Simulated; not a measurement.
# Na2Ag2F8, PBE: a self-consistent calculation at fixed positions

Program: an electronic-structure code (development build), plane waves with its own PAW datasets. The cell is a known structure type with other elements put in, then strained and with its atoms displaced. It was generated, and needn't be a real material.

## Input

Lengths are in Å, energies in eV and positions fractional. Keys for the starting density, mixing and convergence are left out.

```yaml
crystal:
  lattice:
    - [6.031847, -0.003922, 0.075138]
    - [-0.003334, 4.86289, -0.094235]
    - [-1.856315, -0.103894, 5.71513]
  atoms:
    - { symbol: Na, position: [0.515015, 0.512475, 0.976982] }
    - { symbol: Na, position: [0.473846, 0.993964, 0.457684] }
    - { symbol: Ag, position: [0.986757, 0.439026, 0.466208] }
    - { symbol: Ag, position: [0.973848, 0.995615, 0.993765] }
    - { symbol: F, position: [0.903051, 0.746201, 0.629685] }
    - { symbol: F, position: [0.128447, 0.291507, 0.805471] }
    - { symbol: F, position: [0.140036, 0.240863, 0.363759] }
    - { symbol: F, position: [0.901386, 0.704579, 0.18941] }
    - { symbol: F, position: [0.29548, 0.667465, 0.589558] }
    - { symbol: F, position: [0.699592, 0.182535, 0.918912] }
    - { symbol: F, position: [0.698292, 0.345801, 0.398434] }
    - { symbol: F, position: [0.328855, 0.857242, 0.115331] }
kpoints:
  mp_grid: { grid: [3, 4, 3], shift: [0.0, 0.0, 0.0] }
magnetization:
  spin_polarized: false
scf:
  occupations: { method: fermi_dirac }
  lower_state_search: "off"
hamiltonian:
  pseudopotentials: { kind: paw }
  xc: pbe
basis:
  ecutwfc: 420
```

## Result

- Free energy: -24613.1213 eV per cell, -2051.0934 eV per atom (its zero depends on the PAW datasets)
- Energy extrapolated to zero smearing: -24613.0988 eV per cell
- Valence electrons: 112
- k-points at the start of the run: 19
- Spin: not polarised

Electrons near each atom are the smooth valence density's integral over a sphere (radii in Å: Na 1.40, Ag 1.40, F 0.96). The spheres may overlap, only waves up to 11 Å⁻¹ are summed, and the values aren't ionic charges.

| Atom | Electrons |
|---|---|
| Na 1 | 8.40 |
| Na 2 | 8.44 |
| Ag 3 | 20.29 |
| Ag 4 | 18.29 |
| F 5 | 6.70 |
| F 6 | 6.64 |
| F 7 | 7.08 |
| F 8 | 6.69 |
| F 9 | 6.66 |
| F 10 | 6.76 |
| F 11 | 6.83 |
| F 12 | 6.66 |

Long-wave Fourier components of the smooth valence density, as the integral over the cell of the density times exp(-iG·r), in electrons:

| h k l | d, Å | Re | Im |
|---|---|---|---|
| 1 0 0 | 5.760 | 27.2 | 1.53 |
| 0 0 1 | 5.735 | -3.60 | -5.34 |
| 0 1 0 | 4.860 | -2.12 | -4.93 |
| 1 0 -1 | 4.848 | -5.02 | 5.49 |
| 0 1 -1 | 3.779 | 21.1 | 4.77 |
| 1 -1 0 | 3.738 | -5.90 | 2.15 |
| 1 1 0 | 3.692 | 2.03 | -6.46 |
| 0 1 1 | 3.641 | 22.4 | 3.14 |
| 1 0 1 | 3.568 | -2.09 | 4.50 |
| 1 1 -1 | 3.469 | 45.6 | 1.69 |
| 1 -1 -1 | 3.397 | 41.7 | -7.46 |
| 2 0 -1 | 2.949 | -2.65 | 2.09 |
| 1 0 -2 | 2.939 | 9.02 | 5.16 |
| 1 -1 1 | 2.920 | 21.6 | 5.85 |

This state isn't known to be the ground state.
